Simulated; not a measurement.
# Se4Cm2, a composed functional: a self-consistent calculation at fixed positions

Program: an electronic-structure code (development build), plane waves with its own PAW datasets. The cell is strained, with displaced atoms. It was generated, and needn't be a real material.

## Input

Lengths are in Å, energies in eV and positions fractional. Keys for the starting density, mixing and convergence are left out.

```yaml
crystal:
  lattice:
    - [4.036533, -0.1529, -0.08609]
    - [-0.1529, 4.175234, -0.054416]
    - [-0.175901, -0.111183, 8.44305]
  atoms:
    - { symbol: Se, position: [0.040256, 0.979365, 0.962681] }
    - { symbol: Se, position: [0.599437, 0.594512, 0.997405] }
    - { symbol: Se, position: [0.528382, 0.963221, 0.647061] }
    - { symbol: Se, position: [0.089656, 0.528317, 0.364717] }
    - { symbol: Cm, position: [0.458095, 0.001768, 0.239907] }
    - { symbol: Cm, position: [0.010833, 0.638389, 0.757937] }
kpoints:
  mp_grid: { grid: [5, 4, 2], shift: [0.5, 0.5, 0.0] }
magnetization:
  spin_polarized: false
scf:
  occupations: { method: fermi_dirac }
  lower_state_search: "off"
hamiltonian:
  pseudopotentials: { kind: paw }
  xc: { exchange: { b88: 0.37, rpbe: 0.63 }, correlation: lda }
basis:
  ecutwfc: 420
```

## Result

- Free energy: -54741.2941 eV per cell, -9123.5490 eV per atom (its zero depends on the PAW datasets)
- Energy extrapolated to zero smearing: -54740.7518 eV per cell
- Valence electrons: 100
- k-points at the start of the run: 20
- Spin: not polarised

Electrons near each atom are the smooth valence density's integral over a sphere (radii in Å: Se 1.40, Cm 1.40). The spheres may overlap, only waves up to 11 Å⁻¹ are summed, and the values aren't ionic charges.

| Atom | Electrons |
|---|---|
| Se 1 | 15.71 |
| Se 2 | 15.32 |
| Se 3 | 15.21 |
| Se 4 | 15.12 |
| Cm 5 | 15.55 |
| Cm 6 | 16.05 |

Long-wave Fourier components of the smooth valence density, as its integral over the cell times exp(-iG·r), in electrons:

| h k l | d, Å | Re | Im |
|---|---|---|---|
| 0 0 1 | 8.435 | 12.5 | 4.50 |
| 0 0 2 | 4.217 | -6.02 | 6.37 |
| 0 1 0 | 4.165 | 6.38 | 23.8 |
| 1 0 0 | 4.025 | 0.65 | -4.40 |
| 0 1 -1 | 3.778 | 13.2 | 3.50 |
| 1 0 -1 | 3.696 | 10.3 | -0.85 |
| 0 1 1 | 3.693 | -7.36 | 8.13 |
| 1 0 1 | 3.573 | -6.35 | 14.3 |
| 1 -1 0 | 3.010 | -15.2 | -5.61 |
| 0 1 -2 | 3.007 | -3.18 | 17.4 |
| 1 0 -2 | 2.978 | -6.45 | -18.9 |
| 0 1 2 | 2.922 | -5.41 | -18.8 |
| 1 0 2 | 2.850 | 10.1 | 32.5 |
| 1 -1 -1 | 2.846 | 26.7 | -14.4 |

This state isn't known to be the ground state.
